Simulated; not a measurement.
# Pr6S8, PBE +U: a self-consistent calculation at fixed positions

Program: an electronic-structure code (development build), plane waves with its own PAW datasets. The cell is a known structure type with other elements put in, at an estimated volume. It was generated, and needn't be a real material.

## Input

Lengths are in Å, energies in eV and positions fractional. Keys for the starting density, mixing and convergence are left out.

```yaml
crystal:
  lattice:
    - [-4.288693, 4.288693, 4.288693]
    - [4.288693, -4.288693, 4.288693]
    - [4.288693, 4.288693, -4.288693]
  atoms:
    - { symbol: Pr, position: [0.25, 0.625, 0.375] }
    - { symbol: Pr, position: [0.375, 0.25, 0.625] }
    - { symbol: Pr, position: [0.75, 0.875, 0.125] }
    - { symbol: Pr, position: [0.125, 0.75, 0.875] }
    - { symbol: Pr, position: [0.625, 0.375, 0.25] }
    - { symbol: Pr, position: [0.875, 0.125, 0.75] }
    - { symbol: S, position: [0.166, 0.166, 0.166] }
    - { symbol: S, position: [0.834, 0.5, 0.0] }
    - { symbol: S, position: [0.5, 0.0, 0.334] }
    - { symbol: S, position: [0.0, 0.834, 0.5] }
    - { symbol: S, position: [0.334, 0.5, 0.0] }
    - { symbol: S, position: [0.666, 0.666, 0.666] }
    - { symbol: S, position: [0.0, 0.334, 0.5] }
    - { symbol: S, position: [0.5, 0.0, 0.834] }
kpoints:
  mp_grid: { grid: [3, 3, 3], shift: [0.0, 0.0, 0.0] }
magnetization:
  spin_polarized: false
scf:
  occupations: { method: fermi_dirac, width: 0.1224 }
hamiltonian:
  pseudopotentials: { kind: paw }
  xc: pbe
  hubbard:
    projectors: all-electron-ortho-atomic
    sites: [{ species: Pr, l: f, u_eff: 3.59 }]
total_charge: -1
basis:
  ecutwfc: 420
```

## Result

- Free energy: -48827.4022 eV per cell, -3487.6716 eV per atom (its zero depends on the PAW datasets)
- Energy extrapolated to zero smearing: -48827.0714 eV per cell
- Valence electrons: 127
- k-points at the start of the run: 4
- Spin: not polarised

Electrons near each atom are the smooth valence density's integral over a sphere (radii in Å: Pr 1.40, S 1.32). The spheres may overlap, only waves up to 11 Å⁻¹ are summed, and the values aren't ionic charges.

| Atom | Electrons |
|---|---|
| Pr 1 | 10.42 |
| Pr 2 | 10.42 |
| Pr 3 | 10.42 |
| Pr 4 | 10.42 |
| Pr 5 | 10.42 |
| Pr 6 | 10.42 |
| S 7 | 5.43 |
| S 8 | 5.43 |
| S 9 | 5.43 |
| S 10 | 5.43 |
| S 11 | 5.43 |
| S 12 | 5.43 |
| S 13 | 5.43 |
| S 14 | 5.43 |

Eigenvalues of the Hubbard occupation matrices (for one spin):

- Pr 1 4f: 0.01 0.01 0.02 0.02 0.05 0.05 0.99
- Pr 2 4f: 0.01 0.01 0.02 0.02 0.05 0.05 0.99
- Pr 3 4f: 0.01 0.01 0.02 0.02 0.05 0.05 0.99
- Pr 4 4f: 0.01 0.01 0.02 0.02 0.05 0.05 0.99
- Pr 5 4f: 0.01 0.01 0.02 0.02 0.05 0.05 0.99
- Pr 6 4f: 0.01 0.01 0.02 0.02 0.05 0.05 0.99

Long-wave Fourier components of the smooth valence density, as its integral over the cell times exp(-iG·r), in electrons:

| h k l | d, Å | Re | Im |
|---|---|---|---|
| 0 1 1 | 3.502 | 3.56 | 13.3 |
| 0 1 -2 | 3.502 | 3.56 | 13.3 |
| 0 2 -1 | 3.502 | -3.56 | 13.3 |
| 1 0 1 | 3.502 | 3.56 | 13.3 |
| 1 1 0 | 3.502 | 3.56 | 13.3 |
| 1 1 -2 | 3.502 | -3.56 | -13.3 |
| 1 -2 1 | 3.502 | -3.56 | -13.3 |
| 2 0 -1 | 3.502 | 3.56 | -13.3 |
| 2 -1 0 | 3.502 | -3.56 | 13.3 |
| 1 0 -2 | 3.502 | -3.56 | -13.3 |
| 1 -2 0 | 3.502 | 3.56 | 13.3 |
| 2 -1 -1 | 3.502 | -3.56 | 13.3 |
| 0 2 -2 | 3.033 | -5.81 | 0.00 |
| 2 0 0 | 3.033 | -5.81 | 0.00 |

This state isn't known to be the ground state.
